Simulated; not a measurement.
# Ti3Pd5, r2SCAN: a self-consistent calculation at fixed positions

Program: an electronic-structure code (development build), plane waves with its own PAW datasets. The cell matches entry 1522190 of the Crystallography Open Database, at 1.029 times its volume per atom.

## Input

Lengths are in Å, energies in eV and positions fractional. Keys for the starting density, mixing and convergence are left out.

```yaml
crystal:
  lattice:
    - [3.293994, 0.0, 0.0]
    - [0.0, 3.293994, 0.0]
    - [0.0, 0.0, 11.544625]
  atoms:
    - { symbol: Ti, position: [0.5, 0.5, 0.125] }
    - { symbol: Ti, position: [0.5, 0.5, 0.875] }
    - { symbol: Pd, position: [0.0, 0.0, 0.25] }
    - { symbol: Pd, position: [0.0, 0.0, 0.75] }
    - { symbol: Pd, position: [0.0, 0.0, 0.0] }
    - { symbol: Pd, position: [0.5, 0.5, 0.375] }
    - { symbol: Pd, position: [0.5, 0.5, 0.625] }
    - { symbol: Ti, position: [0.0, 0.0, 0.5] }
kpoints:
  mp_grid: { grid: [6, 6, 2], shift: [0.5, 0.5, 0.5] }
magnetization:
  spin_polarized: false
scf:
  occupations: { method: fermi_dirac }
  lower_state_search: "off"
hamiltonian:
  pseudopotentials: { kind: paw }
  xc: r2scan
basis:
  ecutwfc: 500
```

## Result

- Free energy: -42446.5755 eV per cell, -5305.8219 eV per atom (its zero depends on the PAW datasets)
- Energy extrapolated to zero smearing: -42446.4737 eV per cell
- Valence electrons: 126
- k-points at the start of the run: 6
- Spin: not polarised

Electrons near each atom are the smooth valence density's integral over a sphere (radii in Å: Ti 1.40, Pd 1.40). The spheres may overlap, only waves up to 11 Å⁻¹ are summed, and the values aren't ionic charges.

| Atom | Electrons |
|---|---|
| Ti 1 | 10.82 |
| Ti 2 | 10.82 |
| Pd 3 | 17.44 |
| Pd 4 | 17.44 |
| Pd 5 | 17.51 |
| Pd 6 | 17.44 |
| Pd 7 | 17.44 |
| Ti 8 | 10.79 |

Long-wave Fourier components of the smooth valence density, as its integral over the cell times exp(-iG·r), in electrons:

| h k l | d, Å | Re | Im |
|---|---|---|---|
| 0 0 1 | 11.545 | -2.47 | 0.00 |
| 0 0 2 | 5.772 | -5.68 | 0.00 |
| 0 0 3 | 3.848 | 12.3 | 0.00 |
| 0 1 0 | 3.294 | 4.72 | 0.00 |
| 1 0 0 | 3.294 | 4.72 | 0.00 |
| 0 1 1 | 3.168 | 11.2 | 0.00 |
| 0 1 -1 | 3.168 | 11.2 | 0.00 |
| 1 0 1 | 3.168 | 11.2 | 0.00 |
| 1 0 -1 | 3.168 | 11.2 | 0.00 |
| 0 0 4 | 2.886 | 4.34 | 0.00 |
| 0 1 2 | 2.861 | -4.34 | 0.00 |
| 0 1 -2 | 2.861 | -4.34 | 0.00 |
| 1 0 2 | 2.861 | -4.34 | 0.00 |
| 1 0 -2 | 2.861 | -4.34 | 0.00 |

This state isn't known to be the ground state.
